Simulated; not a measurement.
# CaTl2As2S6, r2SCAN: a self-consistent calculation at fixed positions

Program: an electronic-structure code (development build), plane waves with its own PAW datasets. The cell is a known structure type with other elements put in, then strained and with its atoms displaced. It was generated, and needn't be a real material.

## Input

Lengths are in Å, energies in eV and positions fractional. Keys for the starting density, mixing and convergence are left out.

```yaml
crystal:
  lattice:
    - [7.006511, -0.108014, -0.062805]
    - [-3.596798, 5.835316, -0.011393]
    - [-0.067356, -0.052997, 7.240857]
  atoms:
    - { symbol: Ca, position: [0.011679, 0.009964, 0.012954] }
    - { symbol: Tl, position: [0.351039, 0.67531, 0.395862] }
    - { symbol: Tl, position: [0.681886, 0.332912, 0.638024] }
    - { symbol: As, position: [0.29998, 0.650037, 0.910872] }
    - { symbol: As, position: [0.660391, 0.341105, 0.056495] }
    - { symbol: S, position: [0.192179, 0.333289, 0.778199] }
    - { symbol: S, position: [0.661971, 0.870023, 0.761545] }
    - { symbol: S, position: [0.133517, 0.795844, 0.774258] }
    - { symbol: S, position: [0.807428, 0.678576, 0.215742] }
    - { symbol: S, position: [0.335842, 0.127462, 0.226125] }
    - { symbol: S, position: [0.890491, 0.204689, 0.232817] }
kpoints:
  mp_grid: { grid: [3, 3, 3], shift: [0.0, 0.5, 0.5] }
magnetization:
  spin_polarized: false
scf:
  occupations: { method: fermi_dirac }
  lower_state_search: "off"
hamiltonian:
  pseudopotentials: { kind: paw }
  xc: r2scan
basis:
  ecutwfc: 500
```

## Result

- Free energy: -39906.5910 eV per cell, -3627.8719 eV per atom (its zero depends on the PAW datasets)
- Energy extrapolated to zero smearing: -39906.4599 eV per cell
- Valence electrons: 102
- k-points at the start of the run: 14
- Spin: not polarised

Electrons near each atom are the smooth valence density's integral over a sphere (radii in Å: Ca 1.40, Tl 1.40, As 1.40, S 1.32). The spheres may overlap, only waves up to 11 Å⁻¹ are summed, and the values aren't ionic charges.

| Atom | Electrons |
|---|---|
| Ca 1 | 8.89 |
| Tl 2 | 11.08 |
| Tl 3 | 11.12 |
| As 4 | 14.34 |
| As 5 | 13.93 |
| S 6 | 5.44 |
| S 7 | 5.17 |
| S 8 | 5.39 |
| S 9 | 5.31 |
| S 10 | 5.27 |
| S 11 | 5.15 |

Long-wave Fourier components of the smooth valence density, as its integral over the cell times exp(-iG·r), in electrons:

| h k l | d, Å | Re | Im |
|---|---|---|---|
| 0 0 1 | 7.239 | 21.4 | 3.56 |
| 1 -1 0 | 6.075 | -11.6 | 0.09 |
| 1 0 0 | 5.907 | -8.20 | -1.40 |
| 0 1 0 | 5.779 | -11.8 | -0.46 |
| 1 -1 -1 | 4.673 | 9.42 | 0.69 |
| 1 -1 1 | 4.635 | -0.46 | -9.39 |
| 1 0 -1 | 4.630 | 1.37 | -0.13 |
| 0 1 -1 | 4.550 | 6.04 | 0.47 |
| 1 0 1 | 4.525 | 10.8 | -1.05 |
| 0 1 1 | 4.483 | -2.27 | -6.32 |
| 0 0 2 | 3.620 | 0.91 | 1.05 |
| 2 -1 0 | 3.502 | 36.8 | 2.50 |
| 1 -2 0 | 3.422 | 36.2 | 0.93 |
| 1 1 0 | 3.331 | 35.0 | 0.08 |

This state isn't known to be the ground state.
